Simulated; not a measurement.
# S2Na4, r2SCAN: a self-consistent calculation at fixed positions

Program: an electronic-structure code (development build), plane waves with its own PAW datasets. The cell is strained, with displaced atoms. It was generated, and needn't be a real material.

## Input

Lengths are in Å, energies in eV and positions fractional. Keys for the starting density, mixing and convergence are left out.

```yaml
crystal:
  lattice:
    - [-3.441007, 6.512379, 3.298887]
    - [3.337531, -0.014819, 3.225049]
    - [3.377048, 3.251378, -0.054336]
  atoms:
    - { symbol: S, position: [0.004822, 0.001139, 0.946774] }
    - { symbol: S, position: [0.505003, 0.532277, 0.982714] }
    - { symbol: Na, position: [0.125943, 0.34777, 0.290787] }
    - { symbol: Na, position: [0.615093, 0.871234, 0.255731] }
    - { symbol: Na, position: [0.362661, 0.124034, 0.73167] }
    - { symbol: Na, position: [0.846524, 0.592331, 0.78998] }
kpoints:
  mp_grid: { grid: [3, 5, 5], shift: [0.5, 0.0, 0.0] }
magnetization:
  spin_polarized: false
scf:
  occupations: { method: fermi_dirac, width: 0.0913 }
  lower_state_search: "off"
hamiltonian:
  pseudopotentials: { kind: paw }
  xc: r2scan
basis:
  ecutwfc: 500
```

## Result

- Free energy: -7773.3883 eV per cell, -1295.5647 eV per atom (its zero depends on the PAW datasets)
- Energy extrapolated to zero smearing: -7773.3883 eV per cell
- Valence electrons: 48
- k-points at the start of the run: 38
- Spin: not polarised

Electrons near each atom are the smooth valence density's integral over a sphere (radii in Å: S 1.32, Na 1.40). The spheres may overlap, only waves up to 11 Å⁻¹ are summed, and the values aren't ionic charges.

| Atom | Electrons |
|---|---|
| S 1 | 5.32 |
| S 2 | 5.33 |
| Na 3 | 8.32 |
| Na 4 | 8.29 |
| Na 5 | 8.29 |
| Na 6 | 8.31 |

Long-wave Fourier components of the smooth valence density, as its integral over the cell times exp(-iG·r), in electrons:

| h k l | d, Å | Re | Im |
|---|---|---|---|
| 1 0 0 | 7.690 | -1.02 | 0.11 |
| 0 1 1 | 4.015 | -0.71 | 2.91 |
| 1 0 1 | 3.954 | -0.20 | 4.01 |
| 0 1 0 | 3.933 | 0.00 | -1.04 |
| 0 0 1 | 3.850 | 6.42 | 1.70 |
| 2 0 0 | 3.845 | 4.94 | -1.00 |
| 1 -1 0 | 3.790 | 8.90 | 0.47 |
| 1 1 1 | 3.767 | 10.1 | 0.80 |
| 1 -1 -1 | 3.382 | -21.3 | -3.27 |
| 1 1 0 | 3.270 | -20.8 | -5.72 |
| 2 0 1 | 3.257 | -20.9 | -0.38 |
| 1 0 -1 | 3.089 | 0.72 | 2.55 |
| 2 -1 0 | 3.038 | 1.31 | -1.89 |
| 2 1 1 | 2.978 | 1.02 | 0.35 |

This state isn't known to be the ground state.
